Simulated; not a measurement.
# Ba2CuBrO2, a composed functional: a self-consistent calculation at fixed positions

Program: an electronic-structure code (development build), plane waves with its own PAW datasets. The cell is strained, with displaced atoms. It was generated, and needn't be a real material.

## Input

Lengths are in Å, energies in eV and positions fractional. Keys for the starting density, mixing and convergence are left out.

```yaml
crystal:
  lattice:
    - [4.195016, 0.055096, -0.005846]
    - [-2.049794, 3.678882, 0.012038]
    - [-2.094993, 1.232037, 9.77073]
  atoms:
    - { symbol: Ba, position: [0.750745, 0.257159, 0.246447] }
    - { symbol: Ba, position: [0.254986, 0.765745, 0.757234] }
    - { symbol: Cu, position: [0.50311, 0.49572, 0.501907], spin: 1.0 }
    - { symbol: Br, position: [0.999557, 0.001962, 0.997407] }
    - { symbol: O, position: [0.424682, 0.550073, 0.311566] }
    - { symbol: O, position: [0.560248, 0.446885, 0.679934] }
kpoints:
  mp_grid: { grid: [3, 3, 1], shift: [0, 0, 0] }
magnetization:
  spin_polarized: true
scf:
  occupations: { method: fermi_dirac, width: 0.0203 }
hamiltonian:
  pseudopotentials: { kind: paw }
  xc: { exchange: pbe, correlation: pbe, exx: { coeff: 0.362 } }
basis:
  ecutwfc: 420
```

## Result

The hybrid ran on the mesh above. Its free energy and density were then corrected to a 5×5×2 mesh, by adding the change that a PBE run showed between the two meshes.

- Free energy: -22462.1089 eV per cell, -3743.6848 eV per atom (its zero depends on the PAW datasets)
- Valence electrons: 58
- k-points at the start of the run: 5
- Spin: collinear, with every site's spin moment under 0.01 μB

Electrons near each atom are the smooth valence density's integral over a sphere (radii in Å: Ba 1.40, Cu 1.40, Br 1.40, O 0.95). The spheres may overlap, only waves up to 11 Å⁻¹ are summed, and the values aren't ionic charges.

| Atom | Electrons |
|---|---|
| Ba 1 | 7.40 |
| Ba 2 | 7.38 |
| Cu 3 | 19.29 |
| Br 4 | 6.16 |
| O 5 | 5.71 |
| O 6 | 5.76 |

Long-wave Fourier components of the smooth valence density, as its integral over the cell times exp(-iG·r), in electrons:

| h k l | d, Å | Re | Im |
|---|---|---|---|
| 0 0 1 | 9.765 | -16.1 | 0.18 |
| 0 0 2 | 4.882 | 1.83 | -0.35 |
| 0 1 0 | 3.674 | -21.4 | -0.59 |
| 1 0 0 | 3.662 | -21.3 | -0.12 |
| 0 1 1 | 3.596 | 17.2 | 1.26 |
| 1 -1 -1 | 3.585 | -21.6 | 0.40 |
| 1 0 -1 | 3.579 | 17.9 | 0.03 |
| 1 -1 0 | 3.501 | 17.7 | -0.85 |
| 0 1 -1 | 3.300 | 27.6 | -0.01 |
| 1 0 1 | 3.296 | 26.5 | -0.65 |
| 0 0 3 | 3.255 | -3.40 | 1.50 |
| 1 -1 -2 | 3.244 | 26.3 | 0.19 |
| 0 1 2 | 3.139 | -8.53 | 0.34 |
| 1 0 -2 | 3.123 | -9.13 | -0.18 |

This state isn't known to be the ground state.
